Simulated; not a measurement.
# Pd3Pr, r2SCAN: a self-consistent calculation at fixed positions

Program: an electronic-structure code (development build), plane waves with its own PAW datasets. The cell matches entry 1540759 of the Crystallography Open Database, at 1.050 times its volume per atom.

## Input

Lengths are in Å, energies in eV and positions fractional. Keys for the starting density, mixing and convergence are left out.

```yaml
crystal:
  lattice:
    - [4.21385231, 0.0, 0.0]
    - [0.0, 4.21385231, 0.0]
    - [0.0, 0.0, 4.21385231]
  atoms:
    - { symbol: Pd, position: [0.0, 0.5, 0.5], spin: 1.0 }
    - { symbol: Pd, position: [0.5, 0.0, 0.5], spin: 1.0 }
    - { symbol: Pd, position: [0.5, 0.5, 0.0], spin: 1.0 }
    - { symbol: Pr, position: [0.0, 0.0, 0.0], spin: 2.0 }
kpoints:
  mp_grid: { grid: [4, 4, 4], shift: [0.5, 0.5, 0.5] }
magnetization:
  spin_polarized: true
scf:
  occupations: { method: fermi_dirac, width: 0.0771 }
hamiltonian:
  pseudopotentials: { kind: paw }
  xc: r2scan
basis:
  ecutwfc: 500
```

## Result

- Free energy: -27909.1131 eV per cell, -6977.2783 eV per atom (its zero depends on the PAW datasets)
- Energy extrapolated to zero smearing: -27909.0828 eV per cell
- Valence electrons: 67
- k-points at the start of the run: 32 (the crystal's symmetry wasn't imposed)
- Spin: collinear
- Total spin moment of the cell: about 2.0 μB

Electrons near each atom are the smooth valence density's integral over a sphere (radii in Å: Pd 1.40, Pr 1.40). The spheres may overlap, only waves up to 11 Å⁻¹ are summed, and the values aren't ionic charges. The spin moments are the program's own, from other spheres that don't overlap.

| Atom | Electrons | Spin moment, μB |
|---|---|---|
| Pd 1 | 17.29 | -0.03 |
| Pd 2 | 17.29 | -0.03 |
| Pd 3 | 17.29 | -0.03 |
| Pr 4 | 10.53 | 1.97 |

Long-wave Fourier components of the smooth valence density, as its integral over the cell times exp(-iG·r), in electrons:

| h k l | d, Å | Re | Im |
|---|---|---|---|
| 0 0 1 | 4.214 | -6.23 | 0.00 |
| 0 1 0 | 4.214 | -6.23 | 0.00 |
| 1 0 0 | 4.214 | -6.22 | 0.00 |
| 0 1 1 | 2.980 | -6.07 | 0.00 |
| 0 1 -1 | 2.980 | -6.07 | 0.00 |
| 1 0 1 | 2.980 | -6.08 | 0.00 |
| 1 0 -1 | 2.980 | -6.08 | 0.00 |
| 1 1 0 | 2.980 | -6.08 | 0.00 |
| 1 -1 0 | 2.980 | -6.08 | 0.00 |
| 1 1 1 | 2.433 | 32.6 | 0.00 |
| 1 1 -1 | 2.433 | 32.6 | 0.00 |
| 1 -1 1 | 2.433 | 32.6 | 0.00 |
| 1 -1 -1 | 2.433 | 32.6 | 0.00 |
| 0 0 2 | 2.107 | 26.8 | 0.00 |

This state isn't known to be the ground state. An open f shell has many self-consistent states, and a run often ends in a higher one.
